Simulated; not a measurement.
# TiSe2Li, a composed functional: a self-consistent calculation at fixed positions

Program: an electronic-structure code (development build), plane waves with its own PAW datasets. The cell is a known structure type with other elements put in, at an estimated volume. It was generated, and needn't be a real material.

## Input

Lengths are in Å, energies in eV and positions fractional. Keys for the starting density, mixing and convergence are left out.

```yaml
crystal:
  lattice:
    - [3.533556, 0.0, 0.0]
    - [-1.766778, 3.060151, 0.0]
    - [0.0, 0.0, 5.90903]
  atoms:
    - { symbol: Ti, position: [0.0, 0.0, 0.0] }
    - { symbol: Se, position: [0.3333, 0.6667, 0.25] }
    - { symbol: Se, position: [0.6667, 0.3333, 0.75] }
    - { symbol: Li, position: [0.0, 0.0, 0.5] }
kpoints:
  mp_grid: { grid: [6, 6, 3], shift: [0.0, 0.0, 0.0] }
magnetization:
  spin_polarized: false
scf:
  occupations: { method: gaussian, width: 0.2057 }
  lower_state_search: "off"
hamiltonian:
  pseudopotentials: { kind: paw }
  xc: { exchange: { b88: 0.33, slater: 0.67 }, correlation: lda }
basis:
  ecutwfc: 420
```

## Result

- Free energy: -13540.2032 eV per cell, -3385.0508 eV per atom (its zero depends on the PAW datasets)
- Energy extrapolated to zero smearing: -13540.1765 eV per cell
- Valence electrons: 47
- k-points at the start of the run: 34
- Spin: not polarised

Electrons near each atom are the smooth valence density's integral over a sphere (radii in Å: Ti 1.40, Se 1.40, Li 1.40). The spheres may overlap, only waves up to 11 Å⁻¹ are summed, and the values aren't ionic charges.

| Atom | Electrons |
|---|---|
| Ti 1 | 11.19 |
| Se 2 | 15.29 |
| Se 3 | 15.29 |
| Li 4 | 3.18 |

Long-wave Fourier components of the smooth valence density, as the integral over the cell of the density times exp(-iG·r), in electrons:

| h k l | d, Å | Re | Im |
|---|---|---|---|
| 0 0 1 | 5.909 | 7.75 | 0.00 |
| 0 1 0 | 3.060 | -1.75 | 0.00 |
| 1 0 0 | 3.060 | -1.75 | 0.00 |
| 1 -1 0 | 3.060 | -1.76 | 0.00 |
| 0 0 2 | 2.954 | -12.7 | 0.00 |
| 0 1 1 | 2.717 | 22.6 | 0.00 |
| 0 1 -1 | 2.717 | -12.7 | 0.00 |
| 1 0 1 | 2.717 | -12.7 | 0.00 |
| 1 0 -1 | 2.717 | 22.6 | 0.00 |
| 1 -1 1 | 2.717 | 22.6 | 0.00 |
| 1 -1 -1 | 2.717 | -12.7 | 0.00 |
| 0 1 2 | 2.126 | 15.0 | 0.00 |
| 0 1 -2 | 2.126 | 15.0 | 0.00 |
| 1 0 2 | 2.126 | 15.0 | 0.00 |

This state isn't known to be the ground state.
